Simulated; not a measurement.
# As4Se4I4, r2SCAN: a self-consistent calculation at fixed positions

Program: an electronic-structure code (development build), plane waves with its own PAW datasets. The cell is a slab in vacuum. It was generated, and needn't be a real material.

## Input

Lengths are in Å, energies in eV and positions fractional. Keys for the starting density, mixing and convergence are left out.

```yaml
crystal:
  lattice:
    - [8.405922, 0.0, 0.0]
    - [0.741934, 9.921707, 0.0]
    - [0.0, 0.0, 19.74491666]
  atoms:
    - { symbol: As, position: [0.900845, 0.132089, 0.43049055] }
    - { symbol: As, position: [0.635142, 0.605916, 0.54694324] }
    - { symbol: As, position: [0.391474, 0.405419, 0.43564214] }
    - { symbol: As, position: [0.117693, 0.897869, 0.53891665] }
    - { symbol: Se, position: [0.169282, 0.059164, 0.4678749] }
    - { symbol: Se, position: [0.318998, 0.545168, 0.54886251] }
    - { symbol: Se, position: [0.635779, 0.448665, 0.46051459] }
    - { symbol: Se, position: [0.756785, 0.959246, 0.54596332] }
    - { symbol: I, position: [0.446986, 0.79822, 0.44149435] }
    - { symbol: I, position: [0.997133, 0.337341, 0.56552034] }
    - { symbol: I, position: [0.975691, 0.678895, 0.46024777] }
    - { symbol: I, position: [0.495628, 0.167701, 0.56950945] }
kpoints:
  mp_grid: { grid: [2, 2, 1], shift: [0.5, 0.0, 0.0] }
magnetization:
  spin_polarized: false
scf:
  occupations: { method: fermi_dirac }
  lower_state_search: "off"
hamiltonian:
  pseudopotentials: { kind: paw }
  xc: r2scan
efield:
  axis: 3
  dipole_correction: true
basis:
  ecutwfc: 500
```

## Result

- Free energy: -71476.5522 eV per cell, -5956.3793 eV per atom (its zero depends on the PAW datasets)
- Energy extrapolated to zero smearing: -71476.3689 eV per cell
- Valence electrons: 192
- k-points at the start of the run: 2
- Spin: not polarised

Electrons near each atom are the smooth valence density's integral over a sphere (radii in Å: As 1.40, Se 1.40, I 1.40). The spheres may overlap, only waves up to 11 Å⁻¹ are summed, and the values aren't ionic charges.

| Atom | Electrons |
|---|---|
| As 1 | 13.58 |
| As 2 | 13.68 |
| As 3 | 13.89 |
| As 4 | 13.81 |
| Se 5 | 15.09 |
| Se 6 | 14.70 |
| Se 7 | 15.20 |
| Se 8 | 14.57 |
| I 9 | 14.99 |
| I 10 | 14.98 |
| I 11 | 14.98 |
| I 12 | 14.96 |

Long-wave Fourier components of the smooth valence density, as the integral over the cell of the density times exp(-iG·r), in electrons:

| h k l | d, Å | Re | Im |
|---|---|---|---|
| 0 0 1 | 19.745 | -179 | 1.72 |
| 0 1 0 | 9.922 | -4.71 | -1.27 |
| 0 0 2 | 9.873 | 144 | -2.93 |
| 0 1 1 | 8.865 | 8.19 | -0.05 |
| 0 1 -1 | 8.865 | 0.60 | -1.13 |
| 1 0 0 | 8.383 | -5.96 | -2.89 |
| 1 0 1 | 7.716 | 2.97 | 2.59 |
| 1 0 -1 | 7.716 | 6.87 | 3.16 |
| 0 1 2 | 6.998 | -9.39 | 4.25 |
| 0 1 -2 | 6.998 | 2.49 | 6.61 |
| 1 1 0 | 6.652 | 28.8 | -3.92 |
| 0 0 3 | 6.582 | -94.4 | 3.36 |
| 1 0 2 | 6.390 | 1.51 | -2.33 |
| 1 0 -2 | 6.390 | -5.75 | -3.30 |

This state isn't known to be the ground state.
